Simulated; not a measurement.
# Cs2GeF6, a composed functional: a self-consistent calculation at fixed positions

Program: an electronic-structure code (development build), plane waves with its own PAW datasets. The cell is a known structure type with other elements put in, at an estimated volume. It was generated, and needn't be a real material.

## Input

Lengths are in Å, energies in eV and positions fractional. Keys for the starting density, mixing and convergence are left out.

```yaml
crystal:
  lattice:
    - [2.958211, 5.123769, 0.0]
    - [-2.958211, 5.123769, 0.0]
    - [0.0, 0.0, 4.895261]
  atoms:
    - { symbol: Cs, position: [0.3333, 0.3334, 0.7] }
    - { symbol: Cs, position: [0.6667, 0.6666, 0.3] }
    - { symbol: Ge, position: [0.0, 0.0, 0.0] }
    - { symbol: F, position: [0.148, 0.704, 0.22] }
    - { symbol: F, position: [0.148, 0.148, 0.22] }
    - { symbol: F, position: [0.704, 0.148, 0.22] }
    - { symbol: F, position: [0.852, 0.296, 0.78] }
    - { symbol: F, position: [0.296, 0.852, 0.78] }
    - { symbol: F, position: [0.852, 0.852, 0.78] }
kpoints:
  mp_grid: { grid: [4, 4, 4], shift: [0.0, 0.0, 0.0] }
magnetization:
  spin_polarized: false
scf:
  occupations: { method: fermi_dirac }
  lower_state_search: "off"
hamiltonian:
  pseudopotentials: { kind: paw }
  xc:
    exchange: { pbe: { weight: 1.0, kappa: 0.551, mu: 0.1031 } }
    correlation: lda
basis:
  ecutwfc: 420
```

## Result

- Free energy: -20343.4874 eV per cell, -2260.3875 eV per atom (its zero depends on the PAW datasets)
- Energy extrapolated to zero smearing: -20343.4874 eV per cell
- Valence electrons: 74
- k-points at the start of the run: 24
- Spin: not polarised

Electrons near each atom are the smooth valence density's integral over a sphere (radii in Å: Cs 1.40, Ge 1.40, F 0.96). The spheres may overlap, only waves up to 11 Å⁻¹ are summed, and the values aren't ionic charges.

| Atom | Electrons |
|---|---|
| Cs 1 | 6.74 |
| Cs 2 | 6.74 |
| Ge 3 | 14.49 |
| F 4 | 6.72 |
| F 5 | 6.72 |
| F 6 | 6.72 |
| F 7 | 6.72 |
| F 8 | 6.72 |
| F 9 | 6.72 |

Long-wave Fourier components of the smooth valence density, as the integral over the cell of the density times exp(-iG·r), in electrons:

| h k l | d, Å | Re | Im |
|---|---|---|---|
| 0 1 0 | 5.124 | 17.6 | 0.00 |
| 1 0 0 | 5.124 | 17.6 | 0.00 |
| 1 1 0 | 5.124 | 17.6 | 0.00 |
| 0 0 1 | 4.895 | 15.2 | 0.00 |
| 0 1 1 | 3.539 | 12.5 | 0.00 |
| 0 1 -1 | 3.539 | 14.2 | 0.00 |
| 1 0 1 | 3.539 | 12.5 | 0.00 |
| 1 0 -1 | 3.539 | 14.2 | 0.00 |
| 1 1 1 | 3.539 | 14.2 | 0.00 |
| 1 1 -1 | 3.539 | 12.5 | 0.00 |
| 1 2 0 | 2.958 | 5.60 | 0.00 |
| 1 -1 0 | 2.958 | 5.60 | 0.00 |
| 2 1 0 | 2.958 | 5.60 | 0.00 |
| 0 2 0 | 2.562 | -7.43 | 0.00 |

This state isn't known to be the ground state.
